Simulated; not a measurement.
# Ag2Se2K2, PBE: a self-consistent calculation at fixed positions

Program: an electronic-structure code (development build), plane waves with its own PAW datasets. The cell is strained, with displaced atoms. It was generated, and needn't be a real material.

## Input

Lengths are in Å, energies in eV and positions fractional. Keys for the starting density, mixing and convergence are left out.

```yaml
crystal:
  lattice:
    - [4.507068, -0.051055, 0.03324]
    - [-0.051055, 4.539104, 0.009388]
    - [0.055817, 0.015764, 7.695384]
  atoms:
    - { symbol: Ag, position: [0.978692, 0.974159, 0.01164] }
    - { symbol: Ag, position: [0.560231, 0.531567, 0.028627] }
    - { symbol: Se, position: [0.027944, 0.535396, 0.211351] }
    - { symbol: Se, position: [0.432976, 0.013733, 0.807754] }
    - { symbol: K, position: [0.907204, 0.506527, 0.68324] }
    - { symbol: K, position: [0.516782, 0.014417, 0.363227] }
kpoints:
  mp_grid: { grid: [4, 4, 3], shift: [0.5, 0.0, 0.5] }
magnetization:
  spin_polarized: false
scf:
  occupations: { method: methfessel_paxton, width: 0.0235 }
  lower_state_search: "off"
hamiltonian:
  pseudopotentials: { kind: paw }
  xc: pbe
basis:
  ecutwfc: 420
```

## Result

- Free energy: -29198.3541 eV per cell, -4866.3924 eV per atom (its zero depends on the PAW datasets)
- Energy extrapolated to zero smearing: -29198.3541 eV per cell
- Valence electrons: 88
- k-points at the start of the run: 24
- Spin: not polarised

Electrons near each atom are the smooth valence density's integral over a sphere (radii in Å: Ag 1.40, Se 1.40, K 1.40). The spheres may overlap, only waves up to 11 Å⁻¹ are summed, and the values aren't ionic charges.

| Atom | Electrons |
|---|---|
| Ag 1 | 18.12 |
| Ag 2 | 18.07 |
| Se 3 | 15.09 |
| Se 4 | 15.02 |
| K 5 | 7.86 |
| K 6 | 7.84 |

Long-wave Fourier components of the smooth valence density, as the integral over the cell of the density times exp(-iG·r), in electrons:

| h k l | d, Å | Re | Im |
|---|---|---|---|
| 0 0 1 | 7.695 | 35.7 | -3.74 |
| 0 1 0 | 4.538 | 0.39 | 7.11 |
| 1 0 0 | 4.506 | 0.86 | 4.43 |
| 0 1 1 | 3.917 | 4.09 | 20.8 |
| 1 0 1 | 3.913 | 3.11 | -9.01 |
| 0 1 -1 | 3.901 | -3.46 | -9.27 |
| 1 0 -1 | 3.864 | 0.64 | 15.4 |
| 0 0 2 | 3.847 | 2.54 | -3.30 |
| 1 -1 0 | 3.234 | -4.82 | -12.0 |
| 1 1 0 | 3.162 | -7.27 | -4.35 |
| 1 -1 1 | 2.990 | 30.6 | -4.81 |
| 1 -1 -1 | 2.974 | 17.0 | -1.98 |
| 1 0 2 | 2.947 | 2.73 | -8.01 |
| 0 1 2 | 2.941 | 8.01 | 25.8 |

This state isn't known to be the ground state.
